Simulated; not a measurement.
# I2O4Sr2Bi2, r2SCAN: a self-consistent calculation at fixed positions

Program: an electronic-structure code (development build), plane waves with its own PAW datasets. The cell matches entry 1533335 of the Crystallography Open Database, at 0.985 times its volume per atom.

## Input

Lengths are in Å, energies in eV and positions fractional. Keys for the starting density, mixing and convergence are left out.

```yaml
crystal:
  lattice:
    - [5.843565, 0.0, 0.0]
    - [2.921783, -6.734086, 0.0]
    - [0.0, 0.0, -5.708231]
  atoms:
    - { symbol: I, position: [0.7445, 0.511, 0.75] }
    - { symbol: I, position: [0.2555, 0.489, 0.25] }
    - { symbol: O, position: [0.247, 0.0, 0.0] }
    - { symbol: O, position: [0.753, 0.0, 0.5] }
    - { symbol: O, position: [0.753, 0.0, 0.0] }
    - { symbol: O, position: [0.247, 0.0, 0.5] }
    - { symbol: Sr, position: [0.405, 0.19, 0.75] }
    - { symbol: Sr, position: [0.595, 0.81, 0.25] }
    - { symbol: Bi, position: [0.0739, 0.8522, 0.75] }
    - { symbol: Bi, position: [0.9261, 0.1478, 0.25] }
kpoints:
  mp_grid: { grid: [4, 3, 3], shift: [0.0, 0.0, 0.5] }
magnetization:
  spin_polarized: false
scf:
  occupations: { method: fermi_dirac }
  lower_state_search: "off"
hamiltonian:
  pseudopotentials: { kind: paw }
  xc: r2scan
basis:
  ecutwfc: 500
```

## Result

- Free energy: -49272.2269 eV per cell, -4927.2227 eV per atom (its zero depends on the PAW datasets)
- Energy extrapolated to zero smearing: -49272.2269 eV per cell
- Valence electrons: 108
- k-points at the start of the run: 14
- Spin: not polarised

Electrons near each atom are the smooth valence density's integral over a sphere (radii in Å: I 1.40, O 0.95, Sr 1.40, Bi 1.40). The spheres may overlap, only waves up to 11 Å⁻¹ are summed, and the values aren't ionic charges.

| Atom | Electrons |
|---|---|
| I 1 | 15.17 |
| I 2 | 15.17 |
| O 3 | 5.69 |
| O 4 | 5.69 |
| O 5 | 5.69 |
| O 6 | 5.69 |
| Sr 7 | 8.12 |
| Sr 8 | 8.12 |
| Bi 9 | 12.69 |
| Bi 10 | 12.69 |

Long-wave Fourier components of the smooth valence density, as its integral over the cell times exp(-iG·r), in electrons:

| h k l | d, Å | Re | Im |
|---|---|---|---|
| 0 1 0 | 6.734 | 14.2 | 0.00 |
| 1 1 0 | 5.361 | 8.06 | 0.00 |
| 1 0 0 | 5.361 | 8.06 | 0.00 |
| 0 1 1 | 4.354 | -6.54 | 0.00 |
| 0 1 -1 | 4.354 | 6.54 | 0.00 |
| 1 0 1 | 3.908 | -8.98 | 0.00 |
| 1 0 -1 | 3.908 | 8.98 | 0.00 |
| 1 1 1 | 3.908 | 8.98 | 0.00 |
| 1 1 -1 | 3.908 | -8.98 | 0.00 |
| 1 2 0 | 3.560 | 8.20 | 0.00 |
| 1 -1 0 | 3.560 | 8.20 | 0.00 |
| 0 2 0 | 3.367 | 28.7 | 0.00 |
| 1 2 1 | 3.021 | -45.1 | 0.00 |
| 1 2 -1 | 3.021 | 45.1 | 0.00 |

This state isn't known to be the ground state.
